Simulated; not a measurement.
# P2Mo2Ca, a composed functional: a self-consistent calculation at fixed positions

Program: an electronic-structure code (development build), plane waves with its own PAW datasets. The cell is a known structure type with other elements put in, at an estimated volume. It was generated, and needn't be a real material.

## Input

Lengths are in Å, energies in eV and positions fractional. Keys for the starting density, mixing and convergence are left out.

```yaml
crystal:
  lattice:
    - [0.0, 3.917457, 0.0]
    - [3.917457, 0.0, 0.0]
    - [1.958728, 1.958728, -5.073386]
  atoms:
    - { symbol: P, position: [0.3643, 0.3643, 0.2714] }
    - { symbol: P, position: [0.6357, 0.6357, 0.7286] }
    - { symbol: Mo, position: [0.75, 0.25, 0.5] }
    - { symbol: Mo, position: [0.25, 0.75, 0.5] }
    - { symbol: Ca, position: [0.0, 0.0, 0.0] }
kpoints:
  mp_grid: { grid: [3, 3, 2], shift: [0, 0, 0] }
magnetization:
  spin_polarized: false
scf:
  occupations: { method: fermi_dirac }
hamiltonian:
  pseudopotentials: { kind: paw }
  xc: { preset: r2scan0, exx: 0.213 }
basis:
  ecutwfc: 500
```

## Result

The hybrid ran on the mesh above. Its free energy and density were then corrected to a 5×5×4 mesh, by adding the change that an r2SCAN run showed between the two meshes.

- Free energy: -13274.7561 eV per cell, -2654.9512 eV per atom (its zero depends on the PAW datasets)
- Valence electrons: 48
- k-points at the start of the run: 8
- Spin: not polarised

Electrons near each atom are the smooth valence density's integral over a sphere (radii in Å: P 1.39, Mo 1.40, Ca 1.40). The spheres may overlap, only waves up to 11 Å⁻¹ are summed, and the values aren't ionic charges.

| Atom | Electrons |
|---|---|
| P 1 | 5.58 |
| P 2 | 5.58 |
| Mo 3 | 13.50 |
| Mo 4 | 13.50 |
| Ca 5 | 8.55 |

Long-wave Fourier components of the smooth valence density, as its integral over the cell times exp(-iG·r), in electrons:

| h k l | d, Å | Re | Im |
|---|---|---|---|
| 0 0 1 | 5.073 | -15.7 | 0.00 |
| 1 0 1 | 3.655 | 3.17 | 0.00 |
| 0 1 0 | 3.655 | 3.17 | 0.00 |
| 0 1 1 | 3.655 | 3.17 | 0.00 |
| 1 0 0 | 3.655 | 3.17 | 0.00 |
| 1 1 1 | 2.770 | -6.04 | 0.00 |
| 1 -1 0 | 2.770 | -6.04 | 0.00 |
| 0 1 2 | 2.560 | 6.88 | 0.00 |
| 0 1 -1 | 2.560 | 6.88 | 0.00 |
| 1 0 2 | 2.560 | 6.88 | 0.00 |
| 1 0 -1 | 2.560 | 6.88 | 0.00 |
| 0 0 2 | 2.537 | 15.3 | 0.00 |
| 1 1 0 | 2.431 | 16.2 | 0.00 |
| 1 1 2 | 2.431 | 16.2 | 0.00 |

This state isn't known to be the ground state.
